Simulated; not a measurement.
# Bi4S4Cl4, r2SCAN: a self-consistent calculation at fixed positions

Program: an electronic-structure code (development build), plane waves with its own PAW datasets. The cell is a known structure type with other elements put in, at an estimated volume, with no exact symmetry. It was generated, and needn't be a real material.

## Input

Lengths are in Å, energies in eV and positions fractional. Keys for the starting density, mixing and convergence are left out.

```yaml
crystal:
  lattice:
    - [8.04095161, 0.00210641, -0.06417185]
    - [0.00254756, 9.69063559, -0.0505507]
    - [-0.03208593, -0.02089774, 3.96749518]
  atoms:
    - { symbol: Bi, position: [0.18087, 0.128271, 0.255377] }
    - { symbol: Bi, position: [0.869738, 0.83518, 0.847339] }
    - { symbol: Bi, position: [0.656531, 0.372461, 0.261393] }
    - { symbol: Bi, position: [0.342013, 0.643131, 0.847039] }
    - { symbol: S, position: [0.817632, 0.015403, 0.328137] }
    - { symbol: S, position: [0.206727, 0.962388, 0.710062] }
    - { symbol: S, position: [0.338138, 0.480538, 0.251224] }
    - { symbol: S, position: [0.76013, 0.521804, 0.728407] }
    - { symbol: Cl, position: [0.462814, 0.803445, 0.30279] }
    - { symbol: Cl, position: [0.53524, 0.157608, 0.675115] }
    - { symbol: Cl, position: [0.992453, 0.684178, 0.275394] }
    - { symbol: Cl, position: [0.01681, 0.338716, 0.769805] }
kpoints:
  mp_grid: { grid: [3, 2, 5], shift: [0.5, 0.0, 0.0] }
magnetization:
  spin_polarized: false
scf:
  occupations: { method: fermi_dirac, width: 0.0112 }
  lower_state_search: "off"
hamiltonian:
  pseudopotentials: { kind: paw }
  xc: r2scan
basis:
  ecutwfc: 500
```

## Result

- Free energy: -57606.1888 eV per cell, -4800.5157 eV per atom (its zero depends on the PAW datasets)
- Energy extrapolated to zero smearing: -57606.1888 eV per cell
- Valence electrons: 112
- k-points at the start of the run: 16
- Spin: not polarised

Electrons near each atom are the smooth valence density's integral over a sphere (radii in Å: Bi 1.40, S 1.32, Cl 1.28). The spheres may overlap, only waves up to 11 Å⁻¹ are summed, and the values aren't ionic charges.

| Atom | Electrons |
|---|---|
| Bi 1 | 12.59 |
| Bi 2 | 12.67 |
| Bi 3 | 12.63 |
| Bi 4 | 12.80 |
| S 5 | 5.23 |
| S 6 | 5.35 |
| S 7 | 5.49 |
| S 8 | 5.31 |
| Cl 9 | 6.25 |
| Cl 10 | 6.17 |
| Cl 11 | 6.30 |
| Cl 12 | 6.17 |

Long-wave Fourier components of the smooth valence density, as its integral over the cell times exp(-iG·r), in electrons:

| h k l | d, Å | Re | Im |
|---|---|---|---|
| 0 1 0 | 9.690 | -1.98 | 4.71 |
| 1 0 0 | 8.040 | 1.53 | -2.29 |
| 1 1 0 | 6.189 | 13.5 | -0.82 |
| 1 -1 0 | 6.186 | 10.2 | -7.60 |
| 0 2 0 | 4.845 | -4.30 | -0.74 |
| 1 2 0 | 4.151 | -27.0 | 3.33 |
| 1 -2 0 | 4.149 | 24.8 | -3.84 |
| 2 0 0 | 4.020 | -8.10 | 6.62 |
| 0 0 1 | 3.967 | 3.19 | -3.39 |
| 2 1 0 | 3.714 | -30.6 | 1.21 |
| 2 -1 0 | 3.713 | 29.8 | -5.57 |
| 0 1 -1 | 3.685 | 9.00 | 8.88 |
| 0 1 1 | 3.658 | -16.8 | 8.11 |
| 1 0 -1 | 3.580 | 4.53 | -6.23 |

This state isn't known to be the ground state.
